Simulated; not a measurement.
# Co2F4, PBE: a self-consistent calculation at fixed positions

Program: an electronic-structure code (development build), plane waves with its own PAW datasets. The cell is a slab in vacuum. It was generated, and needn't be a real material.

## Input

Lengths are in Å, energies in eV and positions fractional. Keys for the starting density, mixing and convergence are left out.

```yaml
crystal:
  lattice:
    - [4.649967, 0.0, 0.0]
    - [0.002696, 4.64782, 0.0]
    - [0.0, 0.0, 14.423762]
  atoms:
    - { symbol: Co, position: [0.999648, 0.994199, 0.054399] }
    - { symbol: Co, position: [0.486442, 0.487274, 0.170356] }
    - { symbol: F, position: [0.322648, 0.289868, 0.054496] }
    - { symbol: F, position: [0.164959, 0.837893, 0.163572] }
    - { symbol: F, position: [0.68889, 0.642818, 0.059163] }
    - { symbol: F, position: [0.78888, 0.205335, 0.161555] }
kpoints:
  mp_grid: { grid: [4, 4, 1], shift: [0.0, 0.0, 0.0] }
magnetization:
  spin_polarized: false
scf:
  occupations: { method: fermi_dirac }
  lower_state_search: "off"
hamiltonian:
  pseudopotentials: { kind: paw }
  xc: pbe
basis:
  ecutwfc: 420
```

## Result

- Free energy: -13479.2297 eV per cell, -2246.5383 eV per atom (its zero depends on the PAW datasets)
- Energy extrapolated to zero smearing: -13479.0242 eV per cell
- Valence electrons: 62
- k-points at the start of the run: 10
- Spin: not polarised

Electrons near each atom are the smooth valence density's integral over a sphere (radii in Å: Co 1.39, F 0.96). The spheres may overlap, only waves up to 11 Å⁻¹ are summed, and the values aren't ionic charges.

| Atom | Electrons |
|---|---|
| Co 1 | 16.20 |
| Co 2 | 16.21 |
| F 3 | 6.62 |
| F 4 | 6.64 |
| F 5 | 6.62 |
| F 6 | 6.64 |

Long-wave Fourier components of the smooth valence density, as the integral over the cell of the density times exp(-iG·r), in electrons:

| h k l | d, Å | Re | Im |
|---|---|---|---|
| 0 0 1 | 14.424 | 44.0 | -36.9 |
| 0 0 2 | 7.212 | 7.83 | -44.3 |
| 0 0 3 | 4.808 | -13.8 | -23.9 |
| 1 0 0 | 4.650 | -0.37 | -0.30 |
| 0 1 0 | 4.648 | -0.42 | -2.51 |
| 1 0 1 | 4.426 | 3.93 | 5.31 |
| 1 0 -1 | 4.426 | 4.42 | -5.37 |
| 0 1 1 | 4.424 | 2.37 | 3.60 |
| 0 1 -1 | 4.424 | 5.64 | -6.86 |
| 1 0 2 | 3.908 | 12.2 | 2.36 |
| 1 0 -2 | 3.908 | 12.0 | -1.66 |
| 0 1 2 | 3.907 | 9.95 | 2.14 |
| 0 1 -2 | 3.907 | 13.5 | -1.92 |
| 0 0 4 | 3.606 | -8.28 | -3.09 |

This state isn't known to be the ground state. Spin polarisation was switched off, and a magnetic state may lie much lower.
